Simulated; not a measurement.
# Cd2Br2, a composed functional: a self-consistent calculation at fixed positions

Program: an electronic-structure code (development build), plane waves with its own PAW datasets. The cell is a known structure type with other elements put in, at an estimated volume. It was generated, and needn't be a real material.

## Input

Lengths are in Å, energies in eV and positions fractional. Keys for the starting density, mixing and convergence are left out.

```yaml
crystal:
  lattice:
    - [4.449184, 0.0, 0.0]
    - [-2.224592, 3.853111, 0.0]
    - [0.0, 0.0, 7.294321]
  atoms:
    - { symbol: Cd, position: [0.3333, 0.6667, 0.0] }
    - { symbol: Cd, position: [0.6666, 0.3333, 0.5] }
    - { symbol: Br, position: [0.3333, 0.6667, 0.375] }
    - { symbol: Br, position: [0.6666, 0.3333, 0.875] }
kpoints:
  mp_grid: { grid: [5, 5, 3], shift: [0.0, 0.0, 0.0] }
magnetization:
  spin_polarized: false
scf:
  occupations: { method: fermi_dirac }
  lower_state_search: "off"
hamiltonian:
  pseudopotentials: { kind: paw }
  xc: { exchange: { slater: 0.63, pbe: 0.37 }, correlation: pbesol }
basis:
  ecutwfc: 420
```

## Result

- Free energy: -21703.5837 eV per cell, -5425.8959 eV per atom (its zero depends on the PAW datasets)
- Energy extrapolated to zero smearing: -21703.5501 eV per cell
- Valence electrons: 54
- k-points at the start of the run: 18
- Spin: not polarised

Electrons near each atom are the smooth valence density's integral over a sphere (radii in Å: Cd 1.40, Br 1.40). The spheres may overlap, only waves up to 11 Å⁻¹ are summed, and the values aren't ionic charges.

| Atom | Electrons |
|---|---|
| Cd 1 | 18.69 |
| Cd 2 | 18.69 |
| Br 3 | 6.07 |
| Br 4 | 6.07 |

Long-wave Fourier components of the smooth valence density, as its integral over the cell times exp(-iG·r), in electrons:

| h k l | d, Å | Re | Im |
|---|---|---|---|
| 0 1 0 | 3.853 | -19.5 | 0.00 |
| 1 0 0 | 3.853 | -19.5 | -0.01 |
| 1 -1 0 | 3.853 | -19.5 | -0.01 |
| 0 0 2 | 3.647 | 30.1 | 7.57 |
| 0 1 1 | 3.407 | 4.24 | 20.9 |
| 0 1 -1 | 3.407 | -4.24 | 20.9 |
| 1 0 1 | 3.407 | -4.23 | -20.9 |
| 1 0 -1 | 3.407 | 4.24 | -20.9 |
| 1 -1 1 | 3.407 | 4.23 | 20.9 |
| 1 -1 -1 | 3.407 | -4.24 | 20.9 |
| 0 1 2 | 2.649 | -12.3 | -2.15 |
| 0 1 -2 | 2.649 | -12.3 | 2.15 |
| 1 0 2 | 2.649 | -12.3 | -2.15 |
| 1 0 -2 | 2.649 | -12.3 | 2.14 |

This state isn't known to be the ground state.
